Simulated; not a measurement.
# InZnCaCN2, LDA: a self-consistent calculation at fixed positions

Program: an electronic-structure code (development build), plane waves with its own PAW datasets. The cell is a stack of two films. It was generated, and needn't be a real material.

## Input

Lengths are in Å, energies in eV and positions fractional. Keys for the starting density, mixing and convergence are left out.

```yaml
crystal:
  lattice:
    - [5.190962, 0.051478, -0.074741]
    - [1.283185, -3.134714, -0.152789]
    - [-0.102468, 0.275769, 6.54354]
  atoms:
    - { symbol: In, position: [0.52425, 0.058858, 0.092148] }
    - { symbol: Zn, position: [0.952323, 0.354126, 0.267382] }
    - { symbol: Ca, position: [0.895594, 0.338728, 0.817036] }
    - { symbol: C, position: [0.339814, 0.626378, 0.544294] }
    - { symbol: "N", position: [0.089284, 0.740442, 0.593463] }
    - { symbol: "N", position: [0.579096, 0.504174, 0.49881] }
kpoints:
  mp_grid: { grid: [4, 6, 3], shift: [0.5, 0.0, 0.5] }
magnetization:
  spin_polarized: false
scf:
  occupations: { method: fermi_dirac }
  lower_state_search: "off"
hamiltonian:
  pseudopotentials: { kind: paw }
  xc: lda
basis:
  ecutwfc: 420
```

## Result

- Free energy: -11466.9244 eV per cell, -1911.1541 eV per atom (its zero depends on the PAW datasets)
- Energy extrapolated to zero smearing: -11466.8961 eV per cell
- Valence electrons: 49
- k-points at the start of the run: 36
- Spin: not polarised

Electrons near each atom are the smooth valence density's integral over a sphere (radii in Å: In 1.40, Zn 1.40, Ca 1.40, C 1.06, N 1.02). The spheres may overlap, only waves up to 11 Å⁻¹ are summed, and the values aren't ionic charges.

| Atom | Electrons |
|---|---|
| In 1 | 11.43 |
| Zn 2 | 11.00 |
| Ca 3 | 8.56 |
| C 4 | 5.28 |
| N 5 | 5.23 |
| N 6 | 5.30 |

Long-wave Fourier components of the smooth valence density, as its integral over the cell times exp(-iG·r), in electrons:

| h k l | d, Å | Re | Im |
|---|---|---|---|
| 0 0 1 | 6.524 | -0.13 | -5.83 |
| 1 0 0 | 4.824 | 3.95 | 6.40 |
| 1 0 1 | 3.886 | -2.64 | 6.90 |
| 1 0 -1 | 3.871 | -5.83 | 2.29 |
| 0 0 2 | 3.262 | -2.10 | -5.93 |
| 1 1 0 | 3.232 | -2.21 | -8.29 |
| 0 1 0 | 3.139 | -6.38 | -9.33 |
| 1 1 -1 | 2.999 | -8.74 | -8.04 |
| 0 1 -1 | 2.927 | 16.0 | -5.91 |
| 1 1 1 | 2.803 | -13.1 | 8.42 |
| 0 1 1 | 2.739 | 3.58 | -8.91 |
| 1 0 2 | 2.707 | -19.8 | 4.42 |
| 1 0 -2 | 2.697 | -11.3 | -13.0 |
| 2 0 0 | 2.412 | 15.0 | 3.41 |

This state isn't known to be the ground state.
